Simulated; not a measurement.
# Pr2O2Te2, LDA: a self-consistent calculation at fixed positions

Program: an electronic-structure code (development build), plane waves with its own PAW datasets. The cell is a known structure type with other elements put in, then strained and with its atoms displaced. It was generated, and needn't be a real material.

## Input

Lengths are in Å, energies in eV and positions fractional. Keys for the starting density, mixing and convergence are left out.

```yaml
crystal:
  lattice:
    - [4.237906, -0.082164, 0.047035]
    - [-0.082164, 4.24008, 0.075035]
    - [0.081887, 0.130632, 7.363316]
  atoms:
    - { symbol: Pr, position: [0.950932, 0.51198, 0.15106] }
    - { symbol: Pr, position: [0.509311, 0.991749, 0.81934] }
    - { symbol: O, position: [0.0015, 0.944163, 0.980018] }
    - { symbol: O, position: [0.519743, 0.509579, 0.996148] }
    - { symbol: Te, position: [0.977728, 0.487702, 0.670206] }
    - { symbol: Te, position: [0.553915, 0.03167, 0.359492] }
kpoints:
  mp_grid: { grid: [4, 4, 3], shift: [0.0, 0.0, 0.5] }
magnetization:
  spin_polarized: true
  magnetic_field: 95.97
scf:
  occupations: { method: methfessel_paxton, width: 0.2261 }
hamiltonian:
  pseudopotentials: { kind: paw }
  xc: lda
basis:
  ecutwfc: 420
```

## Result

- Free energy: -28276.6615 eV per cell, -4712.7769 eV per atom (its zero depends on the PAW datasets)
- Energy extrapolated to zero smearing: -28276.6330 eV per cell
- Valence electrons: 70
- k-points at the start of the run: 26
- Spin: collinear
- Total spin moment of the cell: about 2.6 μB

Electrons near each atom are the smooth valence density's integral over a sphere (radii in Å: Pr 1.40, O 0.95, Te 1.40). The spheres may overlap, only waves up to 11 Å⁻¹ are summed, and the values aren't ionic charges. The spin moments are the program's own, from other spheres that don't overlap.

| Atom | Electrons | Spin moment, μB |
|---|---|---|
| Pr 1 | 10.53 | 1.37 |
| Pr 2 | 10.42 | 1.57 |
| O 3 | 5.60 | -0.10 |
| O 4 | 5.61 | -0.10 |
| Te 5 | 14.16 | -0.14 |
| Te 6 | 14.14 | -0.12 |

Long-wave Fourier components of the smooth valence density, as its integral over the cell times exp(-iG·r), in electrons:

| h k l | d, Å | Re | Im |
|---|---|---|---|
| 0 0 1 | 7.358 | 6.36 | 3.40 |
| 0 1 0 | 4.236 | -0.48 | -0.14 |
| 1 0 0 | 4.235 | 0.20 | 9.25 |
| 0 1 1 | 3.729 | -4.18 | -0.93 |
| 1 0 1 | 3.708 | 5.24 | 5.07 |
| 0 0 2 | 3.679 | -5.18 | 1.67 |
| 1 0 -1 | 3.634 | -0.54 | -7.12 |
| 0 1 -1 | 3.615 | -1.98 | 9.49 |
| 1 -1 0 | 3.055 | -21.1 | -2.68 |
| 1 1 0 | 2.938 | -19.0 | 2.18 |
| 1 -1 -1 | 2.831 | 13.7 | -2.05 |
| 0 1 2 | 2.829 | 2.00 | 27.8 |
| 1 -1 1 | 2.813 | 12.8 | -4.32 |
| 1 0 2 | 2.810 | -2.12 | -24.7 |

This state isn't known to be the ground state. An open f shell has many self-consistent states, and a run often ends in a higher one.
